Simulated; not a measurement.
# F2S2Hf2, a composed functional: a self-consistent calculation at fixed positions

Program: an electronic-structure code (development build), plane waves with its own PAW datasets. The cell is a known structure type with other elements put in, then strained and with its atoms displaced. It was generated, and needn't be a real material.

## Input

Lengths are in Å, energies in eV and positions fractional. Keys for the starting density, mixing and convergence are left out.

```yaml
crystal:
  lattice:
    - [3.605172, -0.00535, -0.001095]
    - [-0.00535, 3.595158, 0.004362]
    - [-0.001945, 0.007744, 6.392836]
  atoms:
    - { symbol: F, position: [0.714825, 0.261393, 0.996643] }
    - { symbol: F, position: [0.198949, 0.789315, 0.013293] }
    - { symbol: S, position: [0.244741, 0.254333, 0.644562] }
    - { symbol: S, position: [0.742569, 0.763425, 0.343658] }
    - { symbol: Hf, position: [0.247501, 0.222186, 0.234278] }
    - { symbol: Hf, position: [0.733412, 0.728734, 0.766836] }
kpoints:
  mp_grid: { grid: [5, 5, 3], shift: [0.5, 0.0, 0.0] }
magnetization:
  spin_polarized: false
scf:
  occupations: { method: fermi_dirac }
  lower_state_search: "off"
hamiltonian:
  pseudopotentials: { kind: paw }
  xc: { exchange: { slater: 0.32, pbe: 0.68 }, correlation: lda }
total_charge: 1
basis:
  ecutwfc: 420
```

## Result

- Free energy: -34850.2035 eV per cell, -5808.3672 eV per atom (its zero depends on the PAW datasets)
- Energy extrapolated to zero smearing: -34850.1631 eV per cell
- Valence electrons: 77
- k-points at the start of the run: 38
- Spin: not polarised

Electrons near each atom are the smooth valence density's integral over a sphere (radii in Å: F 0.96, S 1.32, Hf 1.40). The spheres may overlap, only waves up to 11 Å⁻¹ are summed, and the values aren't ionic charges.

| Atom | Electrons |
|---|---|
| F 1 | 6.75 |
| F 2 | 6.76 |
| S 3 | 5.51 |
| S 4 | 5.54 |
| Hf 5 | 23.85 |
| Hf 6 | 23.72 |

Long-wave Fourier components of the smooth valence density, as its integral over the cell times exp(-iG·r), in electrons:

| h k l | d, Å | Re | Im |
|---|---|---|---|
| 0 0 1 | 6.393 | 11.9 | -0.66 |
| 1 0 0 | 3.605 | -1.19 | 0.05 |
| 0 1 0 | 3.595 | 2.02 | -0.06 |
| 0 0 2 | 3.196 | -26.2 | -0.59 |
| 1 0 -1 | 3.141 | 31.6 | 2.55 |
| 1 0 1 | 3.139 | -30.8 | -1.65 |
| 0 1 1 | 3.137 | -28.8 | -5.75 |
| 0 1 -1 | 3.130 | 30.6 | 6.01 |
| 1 -1 0 | 2.550 | 25.4 | -6.65 |
| 1 1 0 | 2.542 | -23.9 | -5.36 |
| 1 0 -2 | 2.392 | 11.6 | 0.84 |
| 0 1 2 | 2.392 | -7.77 | -1.36 |
| 1 0 2 | 2.391 | -8.18 | -0.69 |
| 0 1 -2 | 2.386 | 8.08 | 0.43 |

This state isn't known to be the ground state.
